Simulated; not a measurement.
# Se4Cu2Al4S4Cd, PBE: a self-consistent calculation at fixed positions

Program: an electronic-structure code (development build), plane waves with its own PAW datasets. The cell is a stack of two films. It was generated, and needn't be a real material.

## Input

Lengths are in Å, energies in eV and positions fractional. Keys for the starting density, mixing and convergence are left out.

```yaml
crystal:
  lattice:
    - [5.321179, 0.174094, 0.061919]
    - [2.847484, 6.20099, 0.090105]
    - [0.121709, 0.108297, 11.010606]
  atoms:
    - { symbol: Se, position: [0.377204, 0.277896, 0.271555] }
    - { symbol: Se, position: [0.014198, 0.916595, 0.371332] }
    - { symbol: Se, position: [0.96035, 0.099062, 0.052637] }
    - { symbol: Se, position: [0.626214, 0.707142, 0.134764] }
    - { symbol: Cu, position: [0.028919, 0.415676, 0.078284] }
    - { symbol: Cu, position: [0.114181, 0.209259, 0.435616] }
    - { symbol: Al, position: [0.388118, 0.644528, 0.330597] }
    - { symbol: Al, position: [0.740647, 0.03097, 0.209129] }
    - { symbol: S, position: [0.610144, 0.297757, 0.701326] }
    - { symbol: S, position: [0.274347, 0.949491, 0.798409] }
    - { symbol: S, position: [0.00207, 0.553928, 0.914934] }
    - { symbol: S, position: [0.890558, 0.733587, 0.594533] }
    - { symbol: Cd, position: [0.706077, 0.625166, 0.766247] }
    - { symbol: Al, position: [0.387356, 0.237214, 0.846718] }
    - { symbol: Al, position: [0.301517, 0.422161, 0.547346] }
kpoints:
  mp_grid: { grid: [4, 3, 2], shift: [0.5, 0.0, 0.5] }
magnetization:
  spin_polarized: false
scf:
  occupations: { method: fermi_dirac }
  lower_state_search: "off"
hamiltonian:
  pseudopotentials: { kind: paw }
  xc: pbe
basis:
  ecutwfc: 420
```

## Result

- Free energy: -49139.2962 eV per cell, -3275.9531 eV per atom (its zero depends on the PAW datasets)
- Energy extrapolated to zero smearing: -49139.1732 eV per cell
- Valence electrons: 158
- k-points at the start of the run: 12
- Spin: not polarised

Electrons near each atom are the smooth valence density's integral over a sphere (radii in Å: Se 1.40, Cu 1.40, Al 1.40, S 1.32, Cd 1.40). The spheres may overlap, only waves up to 11 Å⁻¹ are summed, and the values aren't ionic charges.

| Atom | Electrons |
|---|---|
| Se 1 | 15.27 |
| Se 2 | 15.41 |
| Se 3 | 15.05 |
| Se 4 | 15.00 |
| Cu 5 | 19.01 |
| Cu 6 | 18.34 |
| Al 7 | 2.29 |
| Al 8 | 2.96 |
| S 9 | 5.48 |
| S 10 | 5.24 |
| S 11 | 5.78 |
| S 12 | 5.28 |
| Cd 13 | 19.10 |
| Al 14 | 2.24 |
| Al 15 | 2.11 |

Long-wave Fourier components of the smooth valence density, as its integral over the cell times exp(-iG·r), in electrons:

| h k l | d, Å | Re | Im |
|---|---|---|---|
| 0 0 1 | 11.007 | 12.0 | -25.0 |
| 0 1 0 | 6.104 | -8.19 | -12.9 |
| 0 0 2 | 5.503 | -5.70 | -2.30 |
| 0 1 1 | 5.380 | -39.4 | -9.27 |
| 0 1 -1 | 5.297 | 4.85 | 20.1 |
| 1 1 0 | 4.987 | -23.7 | -29.0 |
| 1 0 0 | 4.763 | 33.2 | 3.64 |
| 1 1 1 | 4.591 | -0.62 | -13.9 |
| 1 1 -1 | 4.496 | -20.0 | -13.9 |
| 1 0 1 | 4.391 | -18.9 | 3.43 |
| 1 0 -1 | 4.352 | 24.0 | 31.4 |
| 0 1 2 | 4.125 | 17.0 | 1.17 |
| 0 1 -2 | 4.050 | 4.27 | -37.1 |
| 1 1 2 | 3.748 | -3.77 | 2.87 |

This state isn't known to be the ground state.
